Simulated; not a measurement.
# H2Cl2Er2, r2SCAN: a self-consistent calculation at fixed positions

Program: an electronic-structure code (development build), plane waves with its own PAW datasets. The cell is strained, with displaced atoms. It was generated, and needn't be a real material.

## Input

Lengths are in Å, energies in eV and positions fractional. Keys for the starting density, mixing and convergence are left out.

```yaml
crystal:
  lattice:
    - [1.884454, 3.183675, 0.015603]
    - [-1.81894, 3.145851, 0.00247]
    - [-1.808652, 1.06153, 9.048458]
  atoms:
    - { symbol: H, position: [0.246857, 0.615403, 0.595136] }
    - { symbol: H, position: [0.7826, 0.366573, 0.389082] }
    - { symbol: Cl, position: [0.346801, 0.214748, 0.187065] }
    - { symbol: Cl, position: [0.479108, 0.924815, 0.810724] }
    - { symbol: Er, position: [0.142559, 0.698267, 0.336968] }
    - { symbol: Er, position: [0.861314, 0.248242, 0.640761] }
kpoints:
  mp_grid: { grid: [6, 6, 2], shift: [0.0, 0.0, 0.5] }
magnetization:
  spin_polarized: false
scf:
  occupations: { method: fermi_dirac }
  lower_state_search: standard
hamiltonian:
  pseudopotentials: { kind: paw }
  xc: r2scan
basis:
  ecutwfc: 500
```

## Result

- Free energy: -26400.4809 eV per cell, -4400.0801 eV per atom (its zero depends on the PAW datasets)
- Energy extrapolated to zero smearing: -26400.1189 eV per cell
- Valence electrons: 60
- k-points at the start of the run: 36
- Spin: not polarised

Electrons near each atom are the smooth valence density's integral over a sphere (radii in Å: H 0.66, Cl 1.28, Er 1.40). The spheres may overlap, only waves up to 11 Å⁻¹ are summed, and the values aren't ionic charges.

| Atom | Electrons |
|---|---|
| H 1 | 0.73 |
| H 2 | 0.73 |
| Cl 3 | 6.45 |
| Cl 4 | 6.37 |
| Er 5 | 20.28 |
| Er 6 | 20.19 |

Long-wave Fourier components of the smooth valence density, as its integral over the cell times exp(-iG·r), in electrons:

| h k l | d, Å | Re | Im |
|---|---|---|---|
| 0 0 1 | 9.052 | -20.6 | -1.71 |
| 0 0 2 | 4.526 | -18.5 | -1.63 |
| 1 0 0 | 3.206 | 13.4 | -3.99 |
| 0 1 1 | 3.145 | 22.9 | 7.98 |
| 1 1 0 | 3.141 | 14.1 | 2.33 |
| 1 0 -1 | 3.131 | 6.97 | -0.34 |
| 0 1 0 | 3.087 | -1.62 | -2.77 |
| 1 1 1 | 3.085 | 5.79 | 1.58 |
| 0 0 3 | 3.017 | 21.6 | 5.83 |
| 1 0 1 | 2.923 | -31.9 | -4.26 |
| 0 1 2 | 2.867 | -29.0 | -4.69 |
| 1 1 -1 | 2.862 | -33.1 | -2.93 |
| 1 0 -2 | 2.762 | -19.1 | 6.68 |
| 1 1 2 | 2.741 | -17.0 | -6.59 |

This state isn't known to be the ground state.
